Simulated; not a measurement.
# Pt3Ce3Mg3, r2SCAN: a self-consistent calculation at fixed positions

Program: an electronic-structure code (development build), plane waves with its own PAW datasets. The cell is strained, with displaced atoms. It was generated, and needn't be a real material.

## Input

Lengths are in Å, energies in eV and positions fractional. Keys for the starting density, mixing and convergence are left out.

```yaml
crystal:
  lattice:
    - [7.575456, 0.075564, 0.020014]
    - [-3.722288, 6.371927, 0.156162]
    - [0.01097, 0.105165, 4.309782]
  atoms:
    - { symbol: Pt, position: [0.020411, 0.020287, 0.982483] }
    - { symbol: Ce, position: [0.414518, 0.998465, 0.987816] }
    - { symbol: Ce, position: [0.596686, 0.584307, 0.008305] }
    - { symbol: Ce, position: [0.021739, 0.424188, 0.991779] }
    - { symbol: Mg, position: [0.75768, 0.979335, 0.524362] }
    - { symbol: Mg, position: [0.238696, 0.239475, 0.522278] }
    - { symbol: Mg, position: [0.984698, 0.756248, 0.487934] }
    - { symbol: Pt, position: [0.646978, 0.329654, 0.498434] }
    - { symbol: Pt, position: [0.325914, 0.639125, 0.487416] }
kpoints:
  mp_grid: { grid: [3, 3, 4], shift: [0.0, 0.5, 0.5] }
magnetization:
  spin_polarized: false
scf:
  occupations: { method: fermi_dirac, width: 0.0203 }
  lower_state_search: standard
hamiltonian:
  pseudopotentials: { kind: paw }
  xc: r2scan
basis:
  ecutwfc: 500
```

## Result

- Free energy: -63165.7069 eV per cell, -7018.4119 eV per atom (its zero depends on the PAW datasets)
- Energy extrapolated to zero smearing: -63165.6978 eV per cell
- Valence electrons: 120
- k-points at the start of the run: 18
- Spin: not polarised

Electrons near each atom are the smooth valence density's integral over a sphere (radii in Å: Pt 1.40, Ce 1.40, Mg 1.40). The spheres may overlap, only waves up to 11 Å⁻¹ are summed, and the values aren't ionic charges.

| Atom | Electrons |
|---|---|
| Pt 1 | 17.06 |
| Ce 2 | 9.26 |
| Ce 3 | 9.29 |
| Ce 4 | 9.28 |
| Mg 5 | 9.00 |
| Mg 6 | 9.20 |
| Mg 7 | 9.02 |
| Pt 8 | 17.01 |
| Pt 9 | 17.03 |

Long-wave Fourier components of the smooth valence density, as its integral over the cell times exp(-iG·r), in electrons:

| h k l | d, Å | Re | Im |
|---|---|---|---|
| 1 0 0 | 6.577 | 2.42 | -3.42 |
| 1 -1 0 | 6.463 | 8.72 | 0.07 |
| 0 1 0 | 6.403 | 0.74 | -2.12 |
| 0 0 1 | 4.306 | -16.9 | 2.64 |
| 2 -1 0 | 3.787 | 27.1 | 0.31 |
| 1 1 0 | 3.751 | 20.7 | 5.04 |
| 1 -2 0 | 3.687 | 25.1 | 1.54 |
| 0 1 1 | 3.659 | 16.8 | 2.92 |
| 1 0 1 | 3.652 | 13.3 | -0.01 |
| 1 -1 -1 | 3.619 | 9.64 | -2.14 |
| 1 0 -1 | 3.554 | 13.5 | -3.31 |
| 1 -1 1 | 3.548 | 7.71 | 2.06 |
| 0 1 -1 | 3.493 | 11.1 | -4.58 |
| 2 0 0 | 3.289 | 3.30 | -5.42 |

This state isn't known to be the ground state.
